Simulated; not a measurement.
# HgSr2OsTl, r2SCAN: a self-consistent calculation at fixed positions

Program: an electronic-structure code (development build), plane waves with its own PAW datasets. The cell is a crystal's, with a point defect. It was generated, and needn't be a real material.

## Input

Lengths are in Å, energies in eV and positions fractional. Keys for the starting density, mixing and convergence are left out.

```yaml
crystal:
  lattice:
    - [4.274278, -0.001252, 0.024857]
    - [-2.138224, 3.735205, -0.0289]
    - [0.048421, -2.526212, 8.151169]
  atoms:
    - { symbol: Hg, position: [0.976255, 0.935156, 0.008708] }
    - { symbol: Sr, position: [0.243455, 0.448294, 0.666395] }
    - { symbol: Sr, position: [0.801633, 0.60885, 0.317374] }
    - { symbol: Os, position: [0.461051, 0.935157, 0.507713] }
    - { symbol: Tl, position: [0.29646, 0.630577, 0.067256] }
kpoints:
  mp_grid: { grid: [5, 5, 3], shift: [0.0, 0.5, 0.0] }
magnetization:
  spin_polarized: false
scf:
  occupations: { method: fermi_dirac, width: 0.0432 }
  lower_state_search: "off"
hamiltonian:
  pseudopotentials: { kind: paw }
  xc: r2scan
basis:
  ecutwfc: 500
```

## Result

- Free energy: -43789.1232 eV per cell, -8757.8246 eV per atom (its zero depends on the PAW datasets)
- Energy extrapolated to zero smearing: -43789.1117 eV per cell
- Valence electrons: 69
- k-points at the start of the run: 38
- Spin: not polarised

Electrons near each atom are the smooth valence density's integral over a sphere (radii in Å: Hg 1.40, Sr 1.40, Os 1.40, Tl 1.40). The spheres may overlap, only waves up to 11 Å⁻¹ are summed, and the values aren't ionic charges.

| Atom | Electrons |
|---|---|
| Hg 1 | 18.96 |
| Sr 2 | 8.31 |
| Sr 3 | 8.31 |
| Os 4 | 14.98 |
| Tl 5 | 11.75 |

Long-wave Fourier components of the smooth valence density, as its integral over the cell times exp(-iG·r), in electrons:

| h k l | d, Å | Re | Im |
|---|---|---|---|
| 0 0 1 | 8.139 | 6.43 | -5.54 |
| 0 0 2 | 4.070 | 25.7 | -10.3 |
| 0 1 -1 | 3.696 | -5.10 | 4.83 |
| 1 0 0 | 3.670 | 3.20 | -8.79 |
| 1 -1 0 | 3.660 | 2.45 | 5.41 |
| 1 -1 1 | 3.565 | 12.2 | 0.50 |
| 0 1 0 | 3.562 | 7.68 | 17.5 |
| 1 0 -1 | 3.543 | 14.7 | -0.06 |
| 0 1 -2 | 3.198 | 21.3 | 8.59 |
| 1 0 1 | 3.178 | 25.5 | -3.04 |
| 1 -1 -1 | 3.150 | 23.2 | 0.34 |
| 1 -1 2 | 2.975 | 10.2 | 5.04 |
| 0 1 1 | 2.954 | 8.48 | 6.55 |
| 1 0 -2 | 2.946 | 13.0 | -7.03 |

This state isn't known to be the ground state.
